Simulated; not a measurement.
# C3SiH2, RPBE: a self-consistent calculation at fixed positions

Program: an electronic-structure code (development build), plane waves with its own PAW datasets. The system is an isolated atom, molecule or cluster in a periodic box.

## Input

Lengths are in Å, energies in eV and positions fractional. Keys for the starting density, mixing and convergence are left out.

```yaml
crystal:
  lattice:
    - [11.806591, 0.0, 0.0]
    - [0.0, 9.877741, 0.0]
    - [0.0, 0.0, 12.232869]
  atoms:
    - { symbol: C, position: [0.620995522, 0.561300326, 0.42105572], spin: 0.0 }
    - { symbol: C, position: [0.581641742, 0.545763491, 0.507773863], spin: 0.0 }
    - { symbol: Si, position: [0.512155215, 0.523626907, 0.644329013], spin: 1.0 }
    - { symbol: C, position: [0.388678748, 0.460449059, 0.659480929], spin: 1.0 }
    - { symbol: H, position: [0.65609692, 0.574789664, 0.340519071], spin: 0.0 }
    - { symbol: H, position: [0.34390308, 0.425210336, 0.585689645], spin: 0.0 }
kpoints:
  mp_grid: { grid: [1, 1, 1], shift: [0.0, 0.0, 0.0] }
magnetization:
  spin_polarized: true
scf:
  occupations: { method: gaussian, width: 0.0102 }
hamiltonian:
  pseudopotentials: { kind: paw }
  xc: rpbe
basis:
  ecutwfc: 420
```

## Result

- Free energy: -1419.6824 eV per cell, -236.6137 eV per atom (its zero depends on the PAW datasets)
- Energy extrapolated to zero smearing: -1419.6824 eV per cell
- Valence electrons: 18
- k-points at the start of the run: 1
- Spin: collinear
- Total spin moment of the cell: about 0.0 μB

Electrons near each atom are the smooth valence density's integral over a sphere (radii in Å: C 1.06, Si 1.40, H 0.66). The spheres may overlap, only waves up to 11 Å⁻¹ are summed, and the values aren't ionic charges. The spin moments are the program's own, from other spheres that don't overlap.

| Atom | Electrons | Spin moment, μB |
|---|---|---|
| C 1 | 4.58 | -0.01 |
| C 2 | 4.50 | 0.00 |
| Si 3 | 4.05 | -0.08 |
| C 4 | 3.94 | 0.18 |
| H 5 | 0.85 | 0.00 |
| H 6 | 0.83 | -0.01 |

Long-wave Fourier components of the smooth valence density, as its integral over the cell times exp(-iG·r), in electrons:

| h k l | d, Å | Re | Im |
|---|---|---|---|
| 0 0 1 | 12.233 | -13.0 | 4.28 |
| 1 0 0 | 11.807 | -13.8 | 2.24 |
| 0 1 0 | 9.878 | -16.0 | 2.05 |
| 1 0 1 | 8.495 | 14.0 | -6.50 |
| 1 0 -1 | 8.495 | 5.98 | 1.04 |
| 0 1 1 | 7.685 | 13.1 | -5.83 |
| 0 1 -1 | 7.685 | 10.0 | 1.92 |
| 1 1 0 | 7.576 | 9.62 | -3.57 |
| 1 -1 0 | 7.576 | 15.0 | -0.29 |
| 1 1 1 | 6.441 | -11.4 | 7.35 |
| 1 1 -1 | 6.441 | -2.30 | 0.58 |
| 1 -1 1 | 6.441 | -13.6 | 4.25 |
| 1 -1 -1 | 6.441 | -8.37 | -2.57 |
| 0 0 2 | 6.116 | 3.40 | -3.37 |

This state isn't known to be the ground state.
